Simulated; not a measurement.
# DyO6C3H3, PBE: a self-consistent calculation at fixed positions

Program: an electronic-structure code (development build), plane waves with its own PAW datasets. The cell is strained, with displaced atoms. It was generated, and needn't be a real material.

## Input

Lengths are in Å, energies in eV and positions fractional. Keys for the starting density, mixing and convergence are left out.

```yaml
crystal:
  lattice:
    - [5.086704, 2.879647, 1.278935]
    - [-5.072121, 2.852379, 1.283507]
    - [-0.016323, -5.737774, 1.294278]
  atoms:
    - { symbol: Dy, position: [0.090679, 0.09535, 0.092182] }
    - { symbol: O, position: [0.183538, 0.181434, 0.795831] }
    - { symbol: O, position: [0.781651, 0.182264, 0.1853] }
    - { symbol: O, position: [0.170499, 0.777145, 0.178932] }
    - { symbol: O, position: [0.478866, 0.482336, 0.725264] }
    - { symbol: O, position: [0.720797, 0.478222, 0.483468] }
    - { symbol: O, position: [0.485673, 0.737249, 0.48527] }
    - { symbol: C, position: [0.45546, 0.459039, 0.911148] }
    - { symbol: C, position: [0.920304, 0.464845, 0.457351] }
    - { symbol: C, position: [0.456538, 0.925445, 0.454668] }
    - { symbol: H, position: [0.697629, 0.690627, 0.22449] }
    - { symbol: H, position: [0.199885, 0.68096, 0.681369] }
    - { symbol: H, position: [0.698567, 0.210107, 0.702664] }
kpoints:
  mp_grid: { grid: [5, 5, 5], shift: [0.0, 0.5, 0.5] }
magnetization:
  spin_polarized: false
scf:
  occupations: { method: fermi_dirac }
  lower_state_search: "off"
hamiltonian:
  pseudopotentials: { kind: paw }
  xc: pbe
basis:
  ecutwfc: 420
```

## Result

- Free energy: -14807.8247 eV per cell, -1139.0634 eV per atom (its zero depends on the PAW datasets)
- Energy extrapolated to zero smearing: -14807.4290 eV per cell
- Valence electrons: 71
- k-points at the start of the run: 63
- Spin: not polarised

Electrons near each atom are the smooth valence density's integral over a sphere (radii in Å: Dy 1.40, O 0.95, C 1.06, H 0.66). The spheres may overlap, only waves up to 11 Å⁻¹ are summed, and the values aren't ionic charges.

| Atom | Electrons |
|---|---|
| Dy 1 | 17.94 |
| O 2 | 6.01 |
| O 3 | 6.06 |
| O 4 | 6.08 |
| O 5 | 6.09 |
| O 6 | 5.96 |
| O 7 | 5.99 |
| C 8 | 5.83 |
| C 9 | 5.79 |
| C 10 | 5.88 |
| H 11 | 0.87 |
| H 12 | 1.03 |
| H 13 | 0.98 |

Long-wave Fourier components of the smooth valence density, as its integral over the cell times exp(-iG·r), in electrons:

| h k l | d, Å | Re | Im |
|---|---|---|---|
| 1 -1 0 | 5.079 | 15.1 | 0.15 |
| 1 0 -1 | 5.006 | 15.5 | 0.06 |
| 0 1 -1 | 4.983 | 15.1 | -0.45 |
| 1 0 0 | 3.527 | 3.64 | -7.19 |
| 0 1 0 | 3.527 | 3.39 | -7.65 |
| 0 0 1 | 3.523 | 3.57 | -7.35 |
| 2 -1 -1 | 2.923 | -0.18 | 0.41 |
| 1 -2 1 | 2.909 | 0.02 | -0.11 |
| 1 -1 -1 | 2.899 | 14.1 | -7.95 |
| 1 -1 1 | 2.891 | 13.9 | 8.45 |
| 1 1 -2 | 2.868 | -1.40 | -0.86 |
| 1 1 -1 | 2.867 | 13.0 | 7.62 |
| 2 -2 0 | 2.540 | 19.8 | 0.62 |
| 2 -1 0 | 2.517 | 3.52 | -14.9 |

This state isn't known to be the ground state.
